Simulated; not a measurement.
# Cs2Mn2S8, PBEsol: a self-consistent calculation at fixed positions

Program: an electronic-structure code (development build), plane waves with its own PAW datasets. The cell is a known structure type with other elements put in, at an estimated volume. It was generated, and needn't be a real material.

## Input

Lengths are in Å, energies in eV and positions fractional. Keys for the starting density, mixing and convergence are left out.

```yaml
crystal:
  lattice:
    - [5.415552, 0.0, 0.0]
    - [-2.509564, 6.767173, 0.0]
    - [-1.104873, -2.945119, 8.567889]
  atoms:
    - { symbol: Cs, position: [0.37517, 0.64348, 0.25853] }
    - { symbol: Cs, position: [0.62483, 0.35652, 0.74147] }
    - { symbol: Mn, position: [0.2537, 0.0084, 0.0099] }
    - { symbol: Mn, position: [0.7463, 0.9916, 0.9901] }
    - { symbol: S, position: [0.0118, 0.0825, 0.8176] }
    - { symbol: S, position: [0.9882, 0.9175, 0.1824] }
    - { symbol: S, position: [0.6742, 0.2811, 0.1364] }
    - { symbol: S, position: [0.3258, 0.7189, 0.8636] }
    - { symbol: S, position: [0.0858, 0.186, 0.3682] }
    - { symbol: S, position: [0.9142, 0.814, 0.6318] }
    - { symbol: S, position: [0.7403, 0.2422, 0.3517] }
    - { symbol: S, position: [0.2597, 0.7578, 0.6483] }
kpoints:
  mp_grid: { grid: [4, 3, 2], shift: [0.5, 0.5, 0.5] }
magnetization:
  spin_polarized: false
scf:
  occupations: { method: fermi_dirac, width: 0.1158 }
  lower_state_search: "off"
hamiltonian:
  pseudopotentials: { kind: paw }
  xc: pbesol
basis:
  ecutwfc: 420
```

## Result

- Free energy: -25992.4248 eV per cell, -2166.0354 eV per atom (its zero depends on the PAW datasets)
- Energy extrapolated to zero smearing: -25992.3363 eV per cell
- Valence electrons: 96
- k-points at the start of the run: 12
- Spin: not polarised

Electrons near each atom are the smooth valence density's integral over a sphere (radii in Å: Cs 1.40, Mn 1.40, S 1.32). The spheres may overlap, only waves up to 11 Å⁻¹ are summed, and the values aren't ionic charges.

| Atom | Electrons |
|---|---|
| Cs 1 | 6.68 |
| Cs 2 | 6.68 |
| Mn 3 | 14.67 |
| Mn 4 | 14.67 |
| S 5 | 5.51 |
| S 6 | 5.51 |
| S 7 | 5.51 |
| S 8 | 5.51 |
| S 9 | 5.56 |
| S 10 | 5.56 |
| S 11 | 5.56 |
| S 12 | 5.56 |

Long-wave Fourier components of the smooth valence density, as its integral over the cell times exp(-iG·r), in electrons:

| h k l | d, Å | Re | Im |
|---|---|---|---|
| 0 0 1 | 8.568 | 25.4 | 0.00 |
| 0 1 0 | 6.400 | 30.0 | 0.00 |
| 0 1 -1 | 6.180 | 34.0 | 0.00 |
| 1 -1 0 | 4.975 | -1.15 | 0.00 |
| 1 0 0 | 4.937 | 3.05 | 0.00 |
| 1 0 -1 | 4.789 | -4.43 | 0.00 |
| 0 1 1 | 4.477 | 18.7 | 0.00 |
| 1 -1 1 | 4.335 | 5.10 | 0.00 |
| 0 0 2 | 4.284 | 5.24 | 0.00 |
| 1 -1 -1 | 4.271 | -4.88 | 0.00 |
| 0 1 -2 | 4.257 | 17.0 | 0.00 |
| 1 0 1 | 3.901 | -2.86 | 0.00 |
| 1 0 -2 | 3.691 | -0.08 | 0.00 |
| 1 1 -1 | 3.509 | 2.67 | 0.00 |

This state isn't known to be the ground state.
